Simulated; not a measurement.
# Si2O4, a composed functional: a self-consistent calculation at fixed positions

Program: an electronic-structure code (development build), plane waves with its own PAW datasets. The cell matches entry 9007150 of the Crystallography Open Database, at 0.977 times its volume per atom.

## Input

Lengths are in Å, energies in eV and positions fractional. Keys for the starting density, mixing and convergence are left out.

```yaml
crystal:
  lattice:
    - [4.1488227, 0.0, 0.0]
    - [0.0, 4.1488227, 0.0]
    - [0.0, 0.0, 2.64555417]
  atoms:
    - { symbol: Si, position: [0.0, 0.0, 0.0] }
    - { symbol: Si, position: [0.5, 0.5, 0.5] }
    - { symbol: O, position: [0.3063, 0.3063, 0.0] }
    - { symbol: O, position: [0.1937, 0.8063, 0.5] }
    - { symbol: O, position: [0.6937, 0.6937, 0.0] }
    - { symbol: O, position: [0.8063, 0.1937, 0.5] }
kpoints:
  mp_grid: { grid: [4, 4, 7], shift: [0.5, 0.5, 0.5] }
magnetization:
  spin_polarized: false
scf:
  occupations: { method: fermi_dirac }
  lower_state_search: "off"
hamiltonian:
  pseudopotentials: { kind: paw }
  xc: { exchange: pbe, correlation: lda }
basis:
  ecutwfc: 420
```

## Result

- Free energy: -3606.0082 eV per cell, -601.0014 eV per atom (its zero depends on the PAW datasets)
- Energy extrapolated to zero smearing: -3606.0082 eV per cell
- Valence electrons: 32
- k-points at the start of the run: 12
- Spin: not polarised

Electrons near each atom are the smooth valence density's integral over a sphere (radii in Å: Si 1.40, O 0.95). The spheres may overlap, only waves up to 11 Å⁻¹ are summed, and the values aren't ionic charges.

| Atom | Electrons |
|---|---|
| Si 1 | 6.76 |
| Si 2 | 6.76 |
| O 3 | 6.07 |
| O 4 | 6.07 |
| O 5 | 6.07 |
| O 6 | 6.07 |

Long-wave Fourier components of the smooth valence density, as its integral over the cell times exp(-iG·r), in electrons:

| h k l | d, Å | Re | Im |
|---|---|---|---|
| 1 1 0 | 2.934 | 3.81 | 0.00 |
| 1 -1 0 | 2.934 | 3.81 | 0.00 |
| 0 1 1 | 2.231 | -4.47 | 0.00 |
| 0 1 -1 | 2.231 | -4.47 | 0.00 |
| 1 0 1 | 2.231 | -4.47 | 0.00 |
| 1 0 -1 | 2.231 | -4.47 | 0.00 |
| 0 2 0 | 2.074 | -9.58 | 0.00 |
| 2 0 0 | 2.074 | -9.58 | 0.00 |
| 1 1 1 | 1.965 | -10.8 | 0.00 |
| 1 1 -1 | 1.965 | -10.8 | 0.00 |
| 1 -1 1 | 1.965 | 10.8 | 0.00 |
| 1 -1 -1 | 1.965 | 10.8 | 0.00 |
| 1 2 0 | 1.855 | 6.94 | 0.00 |
| 1 -2 0 | 1.855 | -6.94 | 0.00 |

This state isn't known to be the ground state.
